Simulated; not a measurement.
# Ba3Cd2Sb4, PBE: a self-consistent calculation at fixed positions

Program: an electronic-structure code (development build), plane waves with its own PAW datasets. The cell is strained, with displaced atoms. It was generated, and needn't be a real material.

## Input

Lengths are in Å, energies in eV and positions fractional. Keys for the starting density, mixing and convergence are left out.

```yaml
crystal:
  lattice:
    - [-0.019074, 5.040485, -0.09453]
    - [9.304171, -2.555186, 0.063259]
    - [3.01503, 0.126764, -7.311182]
  atoms:
    - { symbol: Ba, position: [0.173906, 0.297856, 0.406653] }
    - { symbol: Ba, position: [0.867554, 0.708305, 0.603222] }
    - { symbol: Ba, position: [0.951443, 0.938806, 0.007423] }
    - { symbol: Cd, position: [0.337737, 0.659865, 0.950384] }
    - { symbol: Cd, position: [0.67154, 0.343634, 0.010009] }
    - { symbol: Sb, position: [0.215326, 0.390391, 0.826274] }
    - { symbol: Sb, position: [0.840296, 0.598901, 0.218266] }
    - { symbol: Sb, position: [0.486628, 0.975522, 0.6871] }
    - { symbol: Sb, position: [0.488974, 0.969085, 0.316919] }
kpoints:
  mp_grid: { grid: [4, 2, 3], shift: [0.0, 0.0, 0.0] }
magnetization:
  spin_polarized: false
scf:
  occupations: { method: fermi_dirac }
  lower_state_search: "off"
hamiltonian:
  pseudopotentials: { kind: paw }
  xc: pbe
basis:
  ecutwfc: 420
```

## Result

- Free energy: -60301.4883 eV per cell, -6700.1654 eV per atom (its zero depends on the PAW datasets)
- Energy extrapolated to zero smearing: -60301.4610 eV per cell
- Valence electrons: 130
- k-points at the start of the run: 14
- Spin: not polarised

Electrons near each atom are the smooth valence density's integral over a sphere (radii in Å: Ba 1.40, Cd 1.40, Sb 1.40). The spheres may overlap, only waves up to 11 Å⁻¹ are summed, and the values aren't ionic charges.

| Atom | Electrons |
|---|---|
| Ba 1 | 7.31 |
| Ba 2 | 7.35 |
| Ba 3 | 7.41 |
| Cd 4 | 18.69 |
| Cd 5 | 18.65 |
| Sb 6 | 13.12 |
| Sb 7 | 13.15 |
| Sb 8 | 13.11 |
| Sb 9 | 13.06 |

Long-wave Fourier components of the smooth valence density, as its integral over the cell times exp(-iG·r), in electrons:

| h k l | d, Å | Re | Im |
|---|---|---|---|
| 0 1 0 | 8.597 | -12.1 | 7.66 |
| 0 0 1 | 7.312 | 29.2 | 3.34 |
| 0 1 1 | 7.046 | -24.7 | -2.56 |
| 1 -1 0 | 4.862 | -19.0 | -0.09 |
| 1 0 0 | 4.807 | -18.6 | -1.92 |
| 0 1 -1 | 4.750 | -26.9 | -0.95 |
| 0 2 1 | 4.534 | -18.6 | 0.92 |
| 1 0 1 | 4.308 | 15.3 | -4.37 |
| 0 2 0 | 4.299 | 8.64 | 12.6 |
| 1 -1 -1 | 4.189 | 16.9 | -0.30 |
| 0 1 2 | 3.948 | -5.78 | -12.7 |
| 1 -1 1 | 3.922 | -22.3 | 2.53 |
| 1 -2 0 | 3.824 | -10.6 | 8.04 |
| 1 1 1 | 3.784 | 31.5 | 10.8 |

This state isn't known to be the ground state.
